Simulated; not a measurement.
# Li2Pr2O4, PBE +U: a self-consistent calculation at fixed positions

Program: an electronic-structure code (development build), plane waves with its own PAW datasets. The cell is a known structure type with other elements put in, at an estimated volume. It was generated, and needn't be a real material.

## Input

Lengths are in Å, energies in eV and positions fractional. Keys for the starting density, mixing and convergence are left out.

```yaml
crystal:
  lattice:
    - [0.0, 4.60548214, 0.0]
    - [4.60548214, 0.0, 0.0]
    - [2.30274107, 2.30274107, -5.31401801]
  atoms:
    - { symbol: Li, position: [0.5, 0.5, 0.0] }
    - { symbol: Li, position: [0.25, 0.75, 0.5] }
    - { symbol: Pr, position: [0.0, 0.0, 0.0] }
    - { symbol: Pr, position: [0.75, 0.25, 0.5] }
    - { symbol: O, position: [0.2234, 0.2234, 0.5532] }
    - { symbol: O, position: [0.9734, 0.4734, 0.0532] }
    - { symbol: O, position: [0.5266, 0.0266, 0.9468] }
    - { symbol: O, position: [0.7766, 0.7766, 0.4468] }
kpoints:
  mp_grid: { grid: [4, 4, 4], shift: [0.0, 0.0, 0.5] }
magnetization:
  spin_polarized: true
scf:
  occupations: { method: cold, width: 0.1818 }
hamiltonian:
  pseudopotentials: { kind: paw }
  xc: pbe
  hubbard:
    projectors: all-electron-ortho-atomic
    sites: [{ species: Pr, l: f, u_eff: 2.17 }]
basis:
  ecutwfc: 420
```

## Result

- Free energy: -16558.9978 eV per cell, -2069.8747 eV per atom (its zero depends on the PAW datasets)
- Energy extrapolated to zero smearing: -16558.9978 eV per cell
- Valence electrons: 56
- k-points at the start of the run: 32 (the crystal's symmetry wasn't imposed)
- Spin: collinear
- Total spin moment of the cell: about 4.0 μB

Electrons near each atom are the smooth valence density's integral over a sphere (radii in Å: Li 1.40, Pr 1.40, O 0.95). The spheres may overlap, only waves up to 11 Å⁻¹ are summed, and the values aren't ionic charges. The spin moments are the program's own, from other spheres that don't overlap.

| Atom | Electrons | Spin moment, μB |
|---|---|---|
| Li 1 | 2.61 | 0.00 |
| Li 2 | 2.61 | 0.00 |
| Pr 3 | 10.65 | 1.87 |
| Pr 4 | 10.65 | 1.87 |
| O 5 | 5.68 | -0.02 |
| O 6 | 5.68 | -0.02 |
| O 7 | 5.68 | -0.02 |
| O 8 | 5.68 | -0.02 |

Long-wave Fourier components of the smooth valence density, as the integral over the cell of the density times exp(-iG·r), in electrons:

| h k l | d, Å | Re | Im |
|---|---|---|---|
| 0 1 0 | 4.226 | 7.84 | -7.84 |
| 0 1 1 | 4.226 | 7.84 | 7.84 |
| 1 0 0 | 4.226 | 7.84 | 7.84 |
| 1 0 1 | 4.226 | 7.84 | -7.84 |
| 0 1 2 | 2.808 | -0.84 | 0.84 |
| 0 1 -1 | 2.808 | -0.83 | -0.83 |
| 1 0 2 | 2.808 | -0.84 | -0.84 |
| 1 0 -1 | 2.808 | -0.83 | 0.83 |
| 1 1 0 | 2.777 | -2.61 | 0.00 |
| 1 1 2 | 2.777 | -2.70 | 0.00 |
| 1 -1 1 | 2.777 | -2.69 | 0.00 |
| 1 -1 -1 | 2.777 | -2.69 | 0.00 |
| 0 0 2 | 2.657 | 26.1 | 0.00 |
| 0 2 1 | 2.303 | 24.9 | 0.00 |

This state isn't known to be the ground state. An open f shell has many self-consistent states, and a run often ends in a higher one.
